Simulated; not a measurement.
# PbDyAu, PBE: a self-consistent calculation at fixed positions

Program: an electronic-structure code (development build), plane waves with its own PAW datasets. The cell is a slab in vacuum. It was generated, and needn't be a real material.

## Input

Lengths are in Å, energies in eV and positions fractional. Keys for the starting density, mixing and convergence are left out.

```yaml
crystal:
  lattice:
    - [4.638291, 0.0, 0.0]
    - [2.110673, -4.113912, 0.0]
    - [0.0, 0.0, 18.95661906]
  atoms:
    - { symbol: Pb, position: [0.110446, 0.044904, 0.44839219] }
    - { symbol: Dy, position: [0.839681, 0.712295, 0.55160781] }
    - { symbol: Au, position: [0.429662, 0.446788, 0.50900158] }
kpoints:
  mp_grid: { grid: [4, 5, 1], shift: [0.5, 0.5, 0.0] }
magnetization:
  spin_polarized: true
scf:
  occupations: { method: fermi_dirac }
hamiltonian:
  pseudopotentials: { kind: paw }
  xc: pbe
efield:
  axis: 3
  dipole_correction: true
basis:
  ecutwfc: 420
```

## Result

- Free energy: -35660.6207 eV per cell, -11886.8736 eV per atom (its zero depends on the PAW datasets)
- Energy extrapolated to zero smearing: -35660.5138 eV per cell
- Valence electrons: 53
- k-points at the start of the run: 10
- Spin: collinear
- Total spin moment of the cell: about 4.7 μB

Electrons near each atom are the smooth valence density's integral over a sphere (radii in Å: Pb 1.40, Dy 1.40, Au 1.40). The spheres may overlap, only waves up to 11 Å⁻¹ are summed, and the values aren't ionic charges. The spin moments are the program's own, from other spheres that don't overlap.

| Atom | Electrons | Spin moment, μB |
|---|---|---|
| Pb 1 | 12.05 | 0.01 |
| Dy 2 | 17.92 | 4.53 |
| Au 3 | 18.01 | 0.01 |

Long-wave Fourier components of the smooth valence density, as the integral over the cell of the density times exp(-iG·r), in electrons:

| h k l | d, Å | Re | Im |
|---|---|---|---|
| 0 0 1 | 18.957 | -50.4 | 2.90 |
| 0 0 2 | 9.478 | 43.4 | -5.50 |
| 0 0 3 | 6.319 | -33.4 | 7.57 |
| 0 0 4 | 4.739 | 22.5 | -8.93 |
| 1 0 0 | 4.127 | 2.34 | 0.21 |
| 0 1 0 | 4.114 | -7.99 | 7.11 |
| 1 0 1 | 4.032 | -7.10 | -0.54 |
| 1 0 -1 | 4.032 | 4.00 | 0.67 |
| 0 1 1 | 4.020 | 3.06 | -11.3 |
| 0 1 -1 | 4.020 | 13.3 | -1.70 |
| 1 1 0 | 3.952 | 1.54 | 6.90 |
| 1 1 1 | 3.869 | -6.37 | -12.4 |
| 1 1 -1 | 3.869 | 2.59 | -1.57 |
| 0 0 5 | 3.791 | -12.2 | 9.47 |

This state isn't known to be the ground state. An open f shell has many self-consistent states, and a run often ends in a higher one.
